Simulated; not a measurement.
# SrCd2Sb2, PBE: a self-consistent calculation at fixed positions

Program: an electronic-structure code (development build), plane waves with its own PAW datasets. The cell matches entry 7221362 of the Crystallography Open Database, at 1.040 times its volume per atom.

## Input

Lengths are in Å, energies in eV and positions fractional. Keys for the starting density, mixing and convergence are left out.

```yaml
crystal:
  lattice:
    - [2.385414, 4.131655, 0.0]
    - [-2.385414, 4.131655, 0.0]
    - [0.0, 0.0, 7.924701]
  atoms:
    - { symbol: Sr, position: [0.0, 0.0, 0.0] }
    - { symbol: Cd, position: [0.3333, 0.3334, 0.6308] }
    - { symbol: Cd, position: [0.6667, 0.6666, 0.3692] }
    - { symbol: Sb, position: [0.3333, 0.3334, 0.2508] }
    - { symbol: Sb, position: [0.6667, 0.6666, 0.7492] }
kpoints:
  mp_grid: { grid: [4, 4, 3], shift: [0.0, 0.0, 0.5] }
magnetization:
  spin_polarized: false
scf:
  occupations: { method: fermi_dirac }
  lower_state_search: "off"
hamiltonian:
  pseudopotentials: { kind: paw }
  xc: pbe
basis:
  ecutwfc: 420
```

## Result

- Free energy: -33024.6024 eV per cell, -6604.9205 eV per atom (its zero depends on the PAW datasets)
- Energy extrapolated to zero smearing: -33024.5923 eV per cell
- Valence electrons: 80
- k-points at the start of the run: 17
- Spin: not polarised

Electrons near each atom are the smooth valence density's integral over a sphere (radii in Å: Sr 1.40, Cd 1.40, Sb 1.40). The spheres may overlap, only waves up to 11 Å⁻¹ are summed, and the values aren't ionic charges.

| Atom | Electrons |
|---|---|
| Sr 1 | 8.00 |
| Cd 2 | 18.68 |
| Cd 3 | 18.68 |
| Sb 4 | 13.20 |
| Sb 5 | 13.20 |

Long-wave Fourier components of the smooth valence density, as its integral over the cell times exp(-iG·r), in electrons:

| h k l | d, Å | Re | Im |
|---|---|---|---|
| 0 0 1 | 7.925 | -17.0 | 0.00 |
| 0 1 0 | 4.132 | -20.9 | 0.00 |
| 1 0 0 | 4.132 | -20.8 | 0.00 |
| 1 1 0 | 4.132 | -20.8 | 0.00 |
| 0 0 2 | 3.962 | -18.0 | 0.00 |
| 0 1 1 | 3.664 | 17.1 | 0.00 |
| 0 1 -1 | 3.664 | 14.7 | 0.00 |
| 1 0 1 | 3.664 | 17.1 | 0.00 |
| 1 0 -1 | 3.664 | 14.7 | 0.00 |
| 1 1 1 | 3.664 | 14.7 | 0.00 |
| 1 1 -1 | 3.664 | 17.1 | 0.00 |
| 0 1 2 | 2.860 | -8.49 | 0.00 |
| 0 1 -2 | 2.860 | 36.2 | 0.00 |
| 1 0 2 | 2.860 | -8.51 | 0.00 |

This state isn't known to be the ground state.
